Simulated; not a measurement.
# H8Cl2ZnN4, a composed functional: a self-consistent calculation at fixed positions

Program: an electronic-structure code (development build), plane waves with its own PAW datasets. The cell is a crystal's, with a point defect. It was generated, and needn't be a real material.

## Input

Lengths are in Å, energies in eV and positions fractional. Keys for the starting density, mixing and convergence are left out.

```yaml
crystal:
  lattice:
    - [4.434017, 3.879136, 0.031404]
    - [4.419133, -3.862241, 0.143069]
    - [1.011721, 0.058182, -3.954292]
  atoms:
    - { symbol: H, position: [0.325322, 0.998956, 0.45857] }
    - { symbol: H, position: [0.998268, 0.672218, 0.531462] }
    - { symbol: H, position: [0.679528, 0.006669, 0.528048] }
    - { symbol: H, position: [0.00221, 0.325977, 0.465126] }
    - { symbol: Cl, position: [0.282557, 0.287188, 0.992926] }
    - { symbol: Cl, position: [0.711521, 0.712488, 0.991385] }
    - { symbol: Zn, position: [0.241793, 0.852542, 0.612168] }
    - { symbol: "N", position: [0.138747, 0.758611, 0.381791] }
    - { symbol: "N", position: [0.766402, 0.147352, 0.37981] }
    - { symbol: "N", position: [0.852556, 0.241382, 0.611125] }
    - { symbol: H, position: [0.386561, 0.736359, 0.67111] }
    - { symbol: H, position: [0.263233, 0.617605, 0.337532] }
    - { symbol: H, position: [0.622983, 0.267393, 0.326286] }
    - { symbol: H, position: [0.738059, 0.379442, 0.668844] }
    - { symbol: "N", position: [0.99899, 0.002025, 0.995859] }
kpoints:
  mp_grid: { grid: [3, 3, 5], shift: [0.5, 0.0, 0.5] }
magnetization:
  spin_polarized: false
scf:
  occupations: { method: fermi_dirac, width: 0.1103 }
  lower_state_search: "off"
hamiltonian:
  pseudopotentials: { kind: paw }
  xc: { exchange: pbe, correlation: none }
total_charge: -2
basis:
  ecutwfc: 420
```

## Result

- Free energy: -7001.9773 eV per cell, -466.7985 eV per atom (its zero depends on the PAW datasets)
- Energy extrapolated to zero smearing: -7001.8525 eV per cell
- Valence electrons: 56
- k-points at the start of the run: 23
- Spin: not polarised

Electrons near each atom are the smooth valence density's integral over a sphere (radii in Å: H 0.66, Cl 1.28, Zn 1.40, N 1.02). The spheres may overlap, only waves up to 11 Å⁻¹ are summed, and the values aren't ionic charges.

| Atom | Electrons |
|---|---|
| H 1 | 1.11 |
| H 2 | 0.91 |
| H 3 | 0.90 |
| H 4 | 0.86 |
| Cl 5 | 6.28 |
| Cl 6 | 6.30 |
| Zn 7 | 14.60 |
| N 8 | 5.85 |
| N 9 | 5.58 |
| N 10 | 5.60 |
| H 11 | 1.19 |
| H 12 | 0.95 |
| H 13 | 0.92 |
| H 14 | 1.01 |
| N 15 | 4.44 |

Long-wave Fourier components of the smooth valence density, as its integral over the cell times exp(-iG·r), in electrons:

| h k l | d, Å | Re | Im |
|---|---|---|---|
| 0 1 0 | 5.768 | 11.0 | 5.06 |
| 1 0 0 | 5.750 | 7.94 | -6.27 |
| 1 1 0 | 4.310 | 14.3 | -3.63 |
| 0 0 1 | 3.972 | -6.75 | 3.93 |
| 1 -1 0 | 3.869 | -5.88 | -3.33 |
| 1 0 1 | 3.571 | 1.67 | 4.00 |
| 0 1 1 | 3.493 | -7.26 | -1.62 |
| 1 1 1 | 3.324 | -7.12 | 4.84 |
| 0 1 -1 | 3.087 | -1.91 | -5.12 |
| 1 0 -1 | 3.031 | -5.83 | 4.48 |
| 0 2 0 | 2.884 | -13.1 | 4.48 |
| 2 0 0 | 2.875 | -16.3 | -0.10 |
| 1 -1 1 | 2.812 | 23.2 | 0.77 |
| 1 -1 -1 | 2.733 | 19.1 | 4.68 |

This state isn't known to be the ground state.
